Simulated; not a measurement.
# La4Br8, PBE: a self-consistent calculation at fixed positions

Program: an electronic-structure code (development build), plane waves with its own PAW datasets. The cell is strained, with displaced atoms. It was generated, and needn't be a real material.

## Input

Lengths are in Å, energies in eV and positions fractional. Keys for the starting density, mixing and convergence are left out.

```yaml
crystal:
  lattice:
    - [6.155725, 3.554307, -8.5e-05]
    - [-2.051673, 3.553898, 0.000137]
    - [2.05165, 3.554421, 13.916227]
  atoms:
    - { symbol: La, position: [0.35891, 0.390327, 0.243651] }
    - { symbol: La, position: [0.878576, 0.905383, 0.249284] }
    - { symbol: La, position: [0.106137, 0.138104, 0.762078] }
    - { symbol: La, position: [0.599125, 0.61672, 0.752871] }
    - { symbol: Br, position: [0.461445, 0.820968, 0.394089] }
    - { symbol: Br, position: [0.006479, 0.318579, 0.38035] }
    - { symbol: Br, position: [0.373776, 0.048799, 0.90044] }
    - { symbol: Br, position: [0.902074, 0.568512, 0.892703] }
    - { symbol: Br, position: [0.119097, 0.446748, 0.100523] }
    - { symbol: Br, position: [0.616882, 0.906677, 0.103429] }
    - { symbol: Br, position: [0.03771, 0.671833, 0.602799] }
    - { symbol: Br, position: [0.520796, 0.202833, 0.621608] }
kpoints:
  mp_grid: { grid: [3, 5, 2], shift: [0.0, 0.5, 0.0] }
magnetization:
  spin_polarized: false
scf:
  occupations: { method: fermi_dirac }
  lower_state_search: "off"
hamiltonian:
  pseudopotentials: { kind: paw }
  xc: pbe
basis:
  ecutwfc: 420
```

## Result

- Free energy: -47286.2500 eV per cell, -3940.5208 eV per atom (its zero depends on the PAW datasets)
- Energy extrapolated to zero smearing: -47286.0353 eV per cell
- Valence electrons: 100
- k-points at the start of the run: 16
- Spin: not polarised

Electrons near each atom are the smooth valence density's integral over a sphere (radii in Å: La 1.40, Br 1.40). The spheres may overlap, only waves up to 11 Å⁻¹ are summed, and the values aren't ionic charges.

| Atom | Electrons |
|---|---|
| La 1 | 8.21 |
| La 2 | 8.17 |
| La 3 | 8.20 |
| La 4 | 8.19 |
| Br 5 | 6.06 |
| Br 6 | 6.15 |
| Br 7 | 6.09 |
| Br 8 | 6.13 |
| Br 9 | 6.09 |
| Br 10 | 6.09 |
| Br 11 | 6.05 |
| Br 12 | 6.13 |

Long-wave Fourier components of the smooth valence density, as its integral over the cell times exp(-iG·r), in electrons:

| h k l | d, Å | Re | Im |
|---|---|---|---|
| 0 0 1 | 13.916 | 2.48 | 0.03 |
| 0 0 2 | 6.958 | -24.5 | 0.92 |
| 1 0 0 | 6.887 | 1.23 | -4.29 |
| 1 0 1 | 6.887 | -0.39 | -0.94 |
| 1 0 -1 | 5.643 | 1.16 | 1.72 |
| 1 0 2 | 5.642 | 1.52 | 1.98 |
| 0 0 3 | 4.639 | 0.25 | 0.01 |
| 1 0 -2 | 4.383 | -1.70 | -2.27 |
| 1 0 3 | 4.383 | -0.81 | 2.96 |
| 0 1 1 | 4.060 | 1.15 | -0.61 |
| 0 1 0 | 4.060 | -1.24 | 0.14 |
| 0 1 2 | 3.753 | 0.59 | 4.30 |
| 0 1 -1 | 3.753 | -0.18 | 1.37 |
| 2 0 1 | 3.554 | 4.46 | 4.39 |

This state isn't known to be the ground state.
